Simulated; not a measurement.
# K2BiDyO6, r2SCAN: a self-consistent calculation at fixed positions

Program: an electronic-structure code (development build), plane waves with its own PAW datasets. The cell is a known structure type with other elements put in, at an estimated volume. It was generated, and needn't be a real material.

## Input

Lengths are in Å, energies in eV and positions fractional. Keys for the starting density, mixing and convergence are left out.

```yaml
crystal:
  lattice:
    - [0.0, 4.330456, 4.330456]
    - [4.330456, 0.0, 4.330456]
    - [4.330456, 4.330456, 0.0]
  atoms:
    - { symbol: K, position: [0.25, 0.25, 0.25] }
    - { symbol: K, position: [0.75, 0.75, 0.75] }
    - { symbol: Bi, position: [0.0, 0.0, 0.0] }
    - { symbol: Dy, position: [0.5, 0.5, 0.5] }
    - { symbol: O, position: [0.758, 0.242, 0.242] }
    - { symbol: O, position: [0.242, 0.758, 0.242] }
    - { symbol: O, position: [0.242, 0.758, 0.758] }
    - { symbol: O, position: [0.758, 0.242, 0.758] }
    - { symbol: O, position: [0.242, 0.242, 0.758] }
    - { symbol: O, position: [0.758, 0.758, 0.242] }
kpoints:
  mp_grid: { grid: [4, 4, 4], shift: [0.0, 0.0, 0.0] }
magnetization:
  spin_polarized: false
scf:
  occupations: { method: fermi_dirac }
  lower_state_search: standard
hamiltonian:
  pseudopotentials: { kind: paw }
  xc: r2scan
basis:
  ecutwfc: 500
```

## Result

- Free energy: -29522.2663 eV per cell, -2952.2266 eV per atom (its zero depends on the PAW datasets)
- Energy extrapolated to zero smearing: -29522.1314 eV per cell
- Valence electrons: 89
- k-points at the start of the run: 36 (the crystal's symmetry wasn't imposed)
- Spin: not polarised

Electrons near each atom are the smooth valence density's integral over a sphere (radii in Å: K 1.40, Bi 1.40, Dy 1.40, O 0.95). The spheres may overlap, only waves up to 11 Å⁻¹ are summed, and the values aren't ionic charges.

| Atom | Electrons |
|---|---|
| K 1 | 7.83 |
| K 2 | 7.83 |
| Bi 3 | 13.09 |
| Dy 4 | 17.87 |
| O 5 | 5.61 |
| O 6 | 5.61 |
| O 7 | 5.61 |
| O 8 | 5.61 |
| O 9 | 5.61 |
| O 10 | 5.61 |

Long-wave Fourier components of the smooth valence density, as its integral over the cell times exp(-iG·r), in electrons:

| h k l | d, Å | Re | Im |
|---|---|---|---|
| 0 0 1 | 5.000 | -3.30 | 0.00 |
| 0 1 0 | 5.000 | -3.30 | 0.00 |
| 1 0 0 | 5.000 | -3.30 | 0.00 |
| 1 1 1 | 5.000 | -3.30 | 0.00 |
| 0 1 1 | 4.330 | 23.3 | 0.00 |
| 1 0 1 | 4.330 | 23.3 | 0.00 |
| 1 1 0 | 4.330 | 23.3 | 0.00 |
| 0 1 -1 | 3.062 | 21.7 | 0.00 |
| 1 0 -1 | 3.062 | 21.7 | 0.00 |
| 1 1 2 | 3.062 | 21.7 | 0.00 |
| 1 2 1 | 3.062 | 21.7 | 0.00 |
| 1 -1 0 | 3.062 | 21.7 | 0.00 |
| 2 1 1 | 3.062 | 21.7 | 0.00 |
| 0 1 2 | 2.611 | -4.96 | 0.00 |

This state isn't known to be the ground state.
